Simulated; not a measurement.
# CsHgO9, a composed functional: a self-consistent calculation at fixed positions

Program: an electronic-structure code (development build), plane waves with its own PAW datasets. The cell is disordered. It was generated, and needn't be a real material.

## Input

Lengths are in Å, energies in eV and positions fractional. Keys for the starting density, mixing and convergence are left out.

```yaml
crystal:
  lattice:
    - [5.650533, 0.032387, 0.618163]
    - [1.715973, 5.415712, -0.509255]
    - [0.516629, 0.306139, 5.299527]
  atoms:
    - { symbol: Cs, position: [0.044671, 0.062883, 0.03387] }
    - { symbol: Hg, position: [0.58771, 0.180939, 0.641854] }
    - { symbol: O, position: [0.059114, 0.767913, 0.528694] }
    - { symbol: O, position: [0.43703, 0.614882, 0.684745] }
    - { symbol: O, position: [0.432056, 0.951404, 0.388775] }
    - { symbol: O, position: [0.530039, 0.670753, 0.152306] }
    - { symbol: O, position: [0.785664, 0.479588, 0.708689] }
    - { symbol: O, position: [0.151153, 0.31645, 0.503986] }
    - { symbol: O, position: [0.769866, 0.562589, 0.36454] }
    - { symbol: O, position: [0.677649, 0.809233, 0.857383] }
    - { symbol: O, position: [0.125914, 0.538191, 0.7844] }
kpoints:
  mp_grid: { grid: [4, 4, 4], shift: [0.5, 0.0, 0.5] }
magnetization:
  spin_polarized: false
scf:
  occupations: { method: fermi_dirac }
  lower_state_search: "off"
hamiltonian:
  pseudopotentials: { kind: paw }
  xc: { exchange: slater, correlation: lda }
basis:
  ecutwfc: 420
```

## Result

- Free energy: -23987.4370 eV per cell, -2180.6761 eV per atom (its zero depends on the PAW datasets)
- Energy extrapolated to zero smearing: -23987.2615 eV per cell
- Valence electrons: 83
- k-points at the start of the run: 32
- Spin: not polarised

Electrons near each atom are the smooth valence density's integral over a sphere (radii in Å: Cs 1.40, Hg 1.40, O 0.95). The spheres may overlap, only waves up to 11 Å⁻¹ are summed, and the values aren't ionic charges.

| Atom | Electrons |
|---|---|
| Cs 1 | 6.68 |
| Hg 2 | 18.39 |
| O 3 | 5.14 |
| O 4 | 5.20 |
| O 5 | 5.20 |
| O 6 | 5.14 |
| O 7 | 5.21 |
| O 8 | 5.18 |
| O 9 | 5.15 |
| O 10 | 5.21 |
| O 11 | 5.16 |

Long-wave Fourier components of the smooth valence density, as its integral over the cell times exp(-iG·r), in electrons:

| h k l | d, Å | Re | Im |
|---|---|---|---|
| 0 1 0 | 5.437 | -3.72 | 0.38 |
| 1 0 0 | 5.304 | -12.2 | 9.00 |
| 0 0 1 | 5.208 | -18.9 | 20.3 |
| 1 1 0 | 4.545 | -4.86 | 0.35 |
| 1 0 1 | 4.196 | 0.57 | -5.26 |
| 0 1 -1 | 3.900 | -5.67 | 13.2 |
| 1 1 1 | 3.661 | -14.2 | -8.11 |
| 0 1 1 | 3.636 | 9.91 | 3.66 |
| 1 0 -1 | 3.370 | 10.3 | 4.77 |
| 1 -1 0 | 3.327 | -7.31 | -3.38 |
| 1 1 -1 | 3.228 | 21.2 | -10.0 |
| 1 -1 1 | 3.062 | 14.3 | 1.95 |
| 1 2 0 | 2.785 | 11.3 | 9.21 |
| 2 1 0 | 2.731 | 1.25 | -1.76 |

This state isn't known to be the ground state.
